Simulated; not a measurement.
# Ni4Ga4, a composed functional: a self-consistent calculation at fixed positions

Program: an electronic-structure code (development build), plane waves with its own PAW datasets. The cell is disordered. It was generated, and needn't be a real material.

## Input

Lengths are in Å, energies in eV and positions fractional. Keys for the starting density, mixing and convergence are left out.

```yaml
crystal:
  lattice:
    - [4.739855, -0.223653, -0.088283]
    - [-0.664968, 5.148461, -0.465536]
    - [-0.369574, -0.359988, 4.305089]
  atoms:
    - { symbol: Ni, position: [0.051487, 0.71842, 0.149328] }
    - { symbol: Ni, position: [0.476937, 0.319142, 0.766447] }
    - { symbol: Ni, position: [0.835919, 0.387652, 0.423729] }
    - { symbol: Ni, position: [0.355054, 0.143863, 0.219461] }
    - { symbol: Ga, position: [0.676582, 0.927612, 0.532829] }
    - { symbol: Ga, position: [0.969774, 0.265227, 0.915462] }
    - { symbol: Ga, position: [0.160788, 0.898645, 0.695056] }
    - { symbol: Ga, position: [0.544358, 0.773899, 0.990112] }
kpoints:
  mp_grid: { grid: [4, 4, 4], shift: [0.5, 0.0, 0.5] }
magnetization:
  spin_polarized: false
scf:
  occupations: { method: fermi_dirac }
  lower_state_search: "off"
hamiltonian:
  pseudopotentials: { kind: paw }
  xc: { exchange: rpw86, correlation: pbe }
basis:
  ecutwfc: 420
```

## Result

- Free energy: -38719.2012 eV per cell, -4839.9002 eV per atom (its zero depends on the PAW datasets)
- Energy extrapolated to zero smearing: -38719.1196 eV per cell
- Valence electrons: 124
- k-points at the start of the run: 32
- Spin: not polarised

Electrons near each atom are the smooth valence density's integral over a sphere (radii in Å: Ni 1.38, Ga 1.40). The spheres may overlap, only waves up to 11 Å⁻¹ are summed, and the values aren't ionic charges.

| Atom | Electrons |
|---|---|
| Ni 1 | 17.94 |
| Ni 2 | 17.97 |
| Ni 3 | 17.75 |
| Ni 4 | 18.02 |
| Ga 5 | 12.66 |
| Ga 6 | 12.65 |
| Ga 7 | 12.71 |
| Ga 8 | 12.56 |

Long-wave Fourier components of the smooth valence density, as its integral over the cell times exp(-iG·r), in electrons:

| h k l | d, Å | Re | Im |
|---|---|---|---|
| 0 1 0 | 5.050 | 7.34 | -10.5 |
| 1 0 0 | 4.635 | -1.06 | -0.68 |
| 0 0 1 | 4.243 | 5.73 | -1.30 |
| 1 -1 0 | 3.796 | -12.3 | -25.0 |
| 0 1 -1 | 3.583 | -8.55 | 7.05 |
| 1 0 -1 | 3.356 | 1.99 | -5.76 |
| 1 1 0 | 3.129 | -7.58 | -2.12 |
| 0 1 1 | 2.993 | 5.39 | 9.03 |
| 1 0 1 | 2.944 | -2.45 | -27.6 |
| 1 -1 1 | 2.870 | -3.34 | 17.2 |
| 1 1 -1 | 2.800 | -0.75 | -19.8 |
| 1 -1 -1 | 2.790 | 18.9 | -9.67 |
| 0 2 0 | 2.525 | -28.8 | 23.1 |
| 1 -2 0 | 2.421 | 18.3 | 7.03 |

This state isn't known to be the ground state.
